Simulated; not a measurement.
# KI, a composed functional: a self-consistent calculation at fixed positions

Program: an electronic-structure code (development build), plane waves with its own PAW datasets. The cell is a known structure type with other elements put in, at an estimated volume. It was generated, and needn't be a real material.

## Input

Lengths are in Å, energies in eV and positions fractional. Keys for the starting density, mixing and convergence are left out.

```yaml
crystal:
  lattice:
    - [4.252085, 0.0, 0.0]
    - [0.0, 4.252085, 0.0]
    - [0.0, 0.0, 4.252085]
  atoms:
    - { symbol: K, position: [0.0, 0.0, 0.0] }
    - { symbol: I, position: [0.5, 0.5, 0.5] }
kpoints:
  mp_grid: { grid: [4, 4, 4], shift: [0.0, 0.0, 0.0] }
magnetization:
  spin_polarized: false
scf:
  occupations: { method: fermi_dirac }
  lower_state_search: "off"
hamiltonian:
  pseudopotentials: { kind: paw }
  xc: { exchange: r2scan, correlation: pbesol }
basis:
  ecutwfc: 500
```

## Result

- Free energy: -9087.0185 eV per cell, -4543.5092 eV per atom (its zero depends on the PAW datasets)
- Energy extrapolated to zero smearing: -9087.0185 eV per cell
- Valence electrons: 26
- k-points at the start of the run: 10
- Spin: not polarised

Electrons near each atom are the smooth valence density's integral over a sphere (radii in Å: K 1.40, I 1.40). The spheres may overlap, only waves up to 11 Å⁻¹ are summed, and the values aren't ionic charges.

| Atom | Electrons |
|---|---|
| K 1 | 7.80 |
| I 2 | 15.15 |

Long-wave Fourier components of the smooth valence density, as its integral over the cell times exp(-iG·r), in electrons:

| h k l | d, Å | Re | Im |
|---|---|---|---|
| 0 0 1 | 4.252 | -6.56 | 0.00 |
| 0 1 0 | 4.252 | -6.56 | 0.00 |
| 1 0 0 | 4.252 | -6.56 | 0.00 |
| 0 1 1 | 3.007 | 15.2 | 0.00 |
| 0 1 -1 | 3.007 | 15.2 | 0.00 |
| 1 0 1 | 3.007 | 15.2 | 0.00 |
| 1 0 -1 | 3.007 | 15.2 | 0.00 |
| 1 1 0 | 3.007 | 15.2 | 0.00 |
| 1 -1 0 | 3.007 | 15.2 | 0.00 |
| 1 1 1 | 2.455 | -4.13 | 0.00 |
| 1 1 -1 | 2.455 | -4.13 | 0.00 |
| 1 -1 1 | 2.455 | -4.13 | 0.00 |
| 1 -1 -1 | 2.455 | -4.13 | 0.00 |
| 0 0 2 | 2.126 | 10.2 | 0.00 |

This state isn't known to be the ground state.
